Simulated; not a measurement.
# HoB2Co3, a composed functional: a self-consistent calculation at fixed positions

Program: an electronic-structure code (development build), plane waves with its own PAW datasets. The cell is a known structure type with other elements put in, at an estimated volume. It was generated, and needn't be a real material.

## Input

Lengths are in Å, energies in eV and positions fractional. Keys for the starting density, mixing and convergence are left out.

```yaml
crystal:
  lattice:
    - [2.532417, 4.386272, 0.0]
    - [-2.532417, 4.386272, 0.0]
    - [0.0, 0.0, 3.063661]
  atoms:
    - { symbol: Ho, position: [0.0, 0.0, 0.0] }
    - { symbol: B, position: [0.3333, 0.3334, 0.0] }
    - { symbol: B, position: [0.6666, 0.6667, 0.0] }
    - { symbol: Co, position: [0.5, 0.5, 0.5] }
    - { symbol: Co, position: [0.5, 0.0, 0.5] }
    - { symbol: Co, position: [0.0, 0.5, 0.5] }
kpoints:
  mp_grid: { grid: [3, 3, 4], shift: [0, 0, 0] }
magnetization:
  spin_polarized: false
scf:
  occupations: { method: methfessel_paxton, width: 0.0517 }
hamiltonian:
  pseudopotentials: { kind: paw }
  xc:
    exchange: hjs_pbesol
    correlation: pbesol
    exx: { coeff: 0.189, omega: 0.188 }
basis:
  ecutwfc: 420
```

## Result

The hybrid ran on the mesh above. Its free energy and density were then corrected to a 4×4×6 mesh, by adding the change that a PBEsol run showed between the two meshes.

- Free energy: -26829.6462 eV per cell, -4471.6077 eV per atom (its zero depends on the PAW datasets)
- Valence electrons: 78
- Spin: not polarised

Electrons near each atom are the smooth valence density's integral over a sphere (radii in Å: Ho 1.40, B 1.15, Co 1.39). The spheres may overlap, only waves up to 11 Å⁻¹ are summed, and the values aren't ionic charges.

| Atom | Electrons |
|---|---|
| Ho 1 | 18.87 |
| B 2 | 2.86 |
| B 3 | 2.86 |
| Co 4 | 17.25 |
| Co 5 | 17.26 |
| Co 6 | 17.25 |

Long-wave Fourier components of the smooth valence density, as its integral over the cell times exp(-iG·r), in electrons:

| h k l | d, Å | Re | Im |
|---|---|---|---|
| 0 1 0 | 4.386 | -0.15 | 0.00 |
| 1 0 0 | 4.386 | -0.13 | 0.00 |
| 1 1 0 | 4.386 | -0.13 | 0.00 |
| 0 0 1 | 3.064 | -21.9 | 0.00 |
| 1 -1 0 | 2.532 | 2.18 | 0.00 |
| 1 2 0 | 2.532 | 2.16 | 0.00 |
| 2 1 0 | 2.532 | 2.22 | 0.00 |
| 0 1 1 | 2.512 | 22.2 | 0.00 |
| 0 1 -1 | 2.512 | 22.2 | 0.00 |
| 1 0 1 | 2.512 | 22.2 | 0.00 |
| 1 0 -1 | 2.512 | 22.2 | 0.00 |
| 1 1 1 | 2.512 | 22.2 | 0.00 |
| 1 1 -1 | 2.512 | 22.2 | 0.00 |
| 0 2 0 | 2.193 | 40.5 | 0.00 |

This state isn't known to be the ground state.
